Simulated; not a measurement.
# CuO2Mo, HSE06: a self-consistent calculation at fixed positions

Program: an electronic-structure code (development build), plane waves with its own PAW datasets. The cell is a known structure type with other elements put in, at an estimated volume. It was generated, and needn't be a real material.

## Input

Lengths are in Å, energies in eV and positions fractional. Keys for the starting density, mixing and convergence are left out.

```yaml
crystal:
  lattice:
    - [3.0350476, 0.0, 0.0]
    - [-1.5175233, 2.62842794, 0.0]
    - [0.0, -1.75228198, 5.81817738]
  atoms:
    - { symbol: Cu, position: [0.0, 0.0, 0.0], spin: 1.0 }
    - { symbol: O, position: [0.10792, 0.21584, 0.32376] }
    - { symbol: O, position: [0.89208, 0.78416, 0.67624] }
    - { symbol: Mo, position: [0.5, 0.0, 0.5], spin: -2.0 }
kpoints:
  mp_grid: { grid: [7, 7, 3], shift: [0, 0, 0] }
magnetization:
  spin_polarized: true
scf:
  occupations: { method: fermi_dirac }
hamiltonian:
  pseudopotentials: { kind: paw }
  xc: hse06
basis:
  ecutwfc: 420
```

## Result

- Free energy: -12715.6003 eV per cell, -3178.9001 eV per atom (its zero depends on the PAW datasets)
- Energy extrapolated to zero smearing: -12715.5999 eV per cell
- Valence electrons: 45
- k-points at the start of the run: 44
- Spin: collinear
- Total spin moment of the cell: about -3.0 μB

Electrons near each atom are the smooth valence density's integral over a sphere (radii in Å: Cu 1.40, O 0.95, Mo 1.40). The spheres may overlap, only waves up to 11 Å⁻¹ are summed, and the values aren't ionic charges. The spin moments are the program's own, from other spheres that don't overlap.

| Atom | Electrons | Spin moment, μB |
|---|---|---|
| Cu 1 | 18.78 | -0.02 |
| O 2 | 5.89 | -0.10 |
| O 3 | 5.89 | -0.10 |
| Mo 4 | 13.33 | -1.60 |

Long-wave Fourier components of the smooth valence density, as its integral over the cell times exp(-iG·r), in electrons:

| h k l | d, Å | Re | Im |
|---|---|---|---|
| 0 0 1 | 5.818 | 0.87 | 0.00 |
| 0 0 2 | 2.909 | 16.6 | 0.00 |
| 1 0 0 | 2.599 | 13.3 | 0.00 |
| 0 1 -1 | 2.599 | 13.3 | 0.00 |
| 1 -1 0 | 2.599 | 13.3 | 0.00 |
| 0 1 0 | 2.517 | 21.4 | 0.00 |
| 1 0 -1 | 2.517 | 21.4 | 0.00 |
| 1 -1 1 | 2.517 | 21.4 | 0.00 |
| 1 0 1 | 2.252 | 11.5 | 0.00 |
| 0 1 -2 | 2.252 | 11.5 | 0.00 |
| 1 -1 -1 | 2.252 | 11.5 | 0.00 |
| 0 1 1 | 2.100 | 0.79 | 0.00 |
| 1 0 -2 | 2.100 | 0.79 | 0.00 |
| 1 -1 2 | 2.100 | 0.79 | 0.00 |

This state isn't known to be the ground state.
